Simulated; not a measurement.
# W2Rh6, PBE: a self-consistent calculation at fixed positions

Program: an electronic-structure code (development build), plane waves with its own PAW datasets. The cell is strained, with displaced atoms. It was generated, and needn't be a real material.

## Input

Lengths are in Å, energies in eV and positions fractional. Keys for the starting density, mixing and convergence are left out.

```yaml
crystal:
  lattice:
    - [5.570013, -0.020103, -0.000803]
    - [-2.802416, 4.846698, -0.003674]
    - [-0.00064, -0.003754, 4.415405]
  atoms:
    - { symbol: W, position: [0.337265, 0.616537, 0.329809] }
    - { symbol: W, position: [0.711378, 0.345364, 0.736626] }
    - { symbol: Rh, position: [0.842685, 0.597972, 0.276785] }
    - { symbol: Rh, position: [0.139465, 0.844155, 0.718605] }
    - { symbol: Rh, position: [0.377049, 0.191728, 0.248542] }
    - { symbol: Rh, position: [0.148122, 0.33199, 0.780013] }
    - { symbol: Rh, position: [0.861359, 0.106546, 0.243224] }
    - { symbol: Rh, position: [0.678799, 0.828529, 0.788345] }
kpoints:
  mp_grid: { grid: [4, 4, 4], shift: [0.0, 0.0, 0.0] }
magnetization:
  spin_polarized: false
scf:
  occupations: { method: fermi_dirac }
  lower_state_search: "off"
hamiltonian:
  pseudopotentials: { kind: paw }
  xc: pbe
basis:
  ecutwfc: 420
```

## Result

- Free energy: -59186.2828 eV per cell, -7398.2854 eV per atom (its zero depends on the PAW datasets)
- Energy extrapolated to zero smearing: -59186.1590 eV per cell
- Valence electrons: 130
- k-points at the start of the run: 36
- Spin: not polarised

Electrons near each atom are the smooth valence density's integral over a sphere (radii in Å: W 1.40, Rh 1.40). The spheres may overlap, only waves up to 11 Å⁻¹ are summed, and the values aren't ionic charges.

| Atom | Electrons |
|---|---|
| W 1 | 12.47 |
| W 2 | 12.58 |
| Rh 3 | 16.72 |
| Rh 4 | 16.46 |
| Rh 5 | 16.51 |
| Rh 6 | 16.66 |
| Rh 7 | 16.51 |
| Rh 8 | 16.51 |

Long-wave Fourier components of the smooth valence density, as the integral over the cell of the density times exp(-iG·r), in electrons:

| h k l | d, Å | Re | Im |
|---|---|---|---|
| 1 -1 0 | 4.842 | 7.38 | 0.34 |
| 0 1 0 | 4.837 | -1.80 | -3.60 |
| 1 0 0 | 4.812 | 9.92 | 4.53 |
| 0 0 1 | 4.415 | -4.20 | 0.53 |
| 0 1 -1 | 3.264 | 13.6 | -7.67 |
| 1 -1 1 | 3.264 | -1.84 | 3.98 |
| 1 -1 -1 | 3.262 | 10.3 | 6.73 |
| 0 1 1 | 3.258 | -5.23 | -2.00 |
| 1 0 -1 | 3.255 | -4.16 | -1.68 |
| 1 0 1 | 3.252 | 4.13 | 9.21 |
| 1 -2 0 | 2.799 | 0.28 | 6.16 |
| 2 -1 0 | 2.785 | -5.37 | -0.19 |
| 1 1 0 | 2.782 | -5.98 | 2.40 |
| 2 -2 0 | 2.421 | -44.5 | 16.4 |

This state isn't known to be the ground state.
